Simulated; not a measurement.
# Mn2C2O6, a composed functional: a self-consistent calculation at fixed positions

Program: an electronic-structure code (development build), plane waves with its own PAW datasets. The cell is a slab in vacuum. It was generated, and needn't be a real material.

## Input

Lengths are in Å, energies in eV and positions fractional. Keys for the starting density, mixing and convergence are left out.

```yaml
crystal:
  lattice:
    - [4.719718, 0.0, 0.0]
    - [-2.59292, -4.041578, 0.0]
    - [0.0, 0.0, 21.17796479]
  atoms:
    - { symbol: Mn, position: [0.151014, 0.874106, 0.46958276] }
    - { symbol: Mn, position: [0.835371, 0.195961, 0.59863943] }
    - { symbol: C, position: [0.813733, 0.218045, 0.40136057] }
    - { symbol: C, position: [0.480648, 0.521743, 0.53754195] }
    - { symbol: O, position: [0.047161, 0.218041, 0.40600086] }
    - { symbol: O, position: [0.528506, 0.942038, 0.40413947] }
    - { symbol: O, position: [0.800978, 0.458065, 0.40362284] }
    - { symbol: O, position: [0.223494, 0.528586, 0.53250333] }
    - { symbol: O, position: [0.751209, 0.818717, 0.53986125] }
    - { symbol: O, position: [0.476128, 0.254753, 0.53856499] }
kpoints:
  mp_grid: { grid: [5, 5, 1], shift: [0.0, 0.0, 0.0] }
magnetization:
  spin_polarized: false
scf:
  occupations: { method: fermi_dirac, width: 0.0906 }
  lower_state_search: "off"
hamiltonian:
  pseudopotentials: { kind: paw }
  xc: { exchange: { rpw86: 0.63, slater: 0.37 }, correlation: pbe }
efield:
  axis: 3
  dipole_correction: true
basis:
  ecutwfc: 420
```

## Result

- Free energy: -11630.8373 eV per cell, -1163.0837 eV per atom (its zero depends on the PAW datasets)
- Energy extrapolated to zero smearing: -11630.5383 eV per cell
- Valence electrons: 74
- k-points at the start of the run: 13
- Spin: not polarised

Electrons near each atom are the smooth valence density's integral over a sphere (radii in Å: Mn 1.40, C 1.06, O 0.95). The spheres may overlap, only waves up to 11 Å⁻¹ are summed, and the values aren't ionic charges.

| Atom | Electrons |
|---|---|
| Mn 1 | 13.93 |
| Mn 2 | 14.01 |
| C 3 | 7.30 |
| C 4 | 6.15 |
| O 5 | 6.18 |
| O 6 | 5.85 |
| O 7 | 6.02 |
| O 8 | 5.98 |
| O 9 | 5.89 |
| O 10 | 5.92 |

Long-wave Fourier components of the smooth valence density, as the integral over the cell of the density times exp(-iG·r), in electrons:

| h k l | d, Å | Re | Im |
|---|---|---|---|
| 0 0 1 | 21.178 | -65.8 | -1.64 |
| 0 0 2 | 10.589 | 44.7 | 2.23 |
| 0 0 3 | 7.059 | -18.4 | -1.10 |
| 0 0 4 | 5.295 | -3.91 | -1.67 |
| 0 0 5 | 4.236 | 16.2 | 5.16 |
| 1 -1 0 | 4.177 | -10.2 | 4.45 |
| 1 -1 1 | 4.098 | 2.09 | -0.62 |
| 1 -1 -1 | 4.098 | 13.3 | -3.66 |
| 0 1 0 | 4.042 | 8.03 | -9.03 |
| 1 0 0 | 3.973 | 8.64 | 6.15 |
| 0 1 1 | 3.970 | -3.04 | 4.78 |
| 0 1 -1 | 3.970 | -11.0 | 6.97 |
| 1 0 1 | 3.904 | -11.1 | -3.95 |
| 1 0 -1 | 3.904 | -3.25 | -2.50 |

This state isn't known to be the ground state. Spin polarisation was switched off, and a magnetic state may lie much lower.
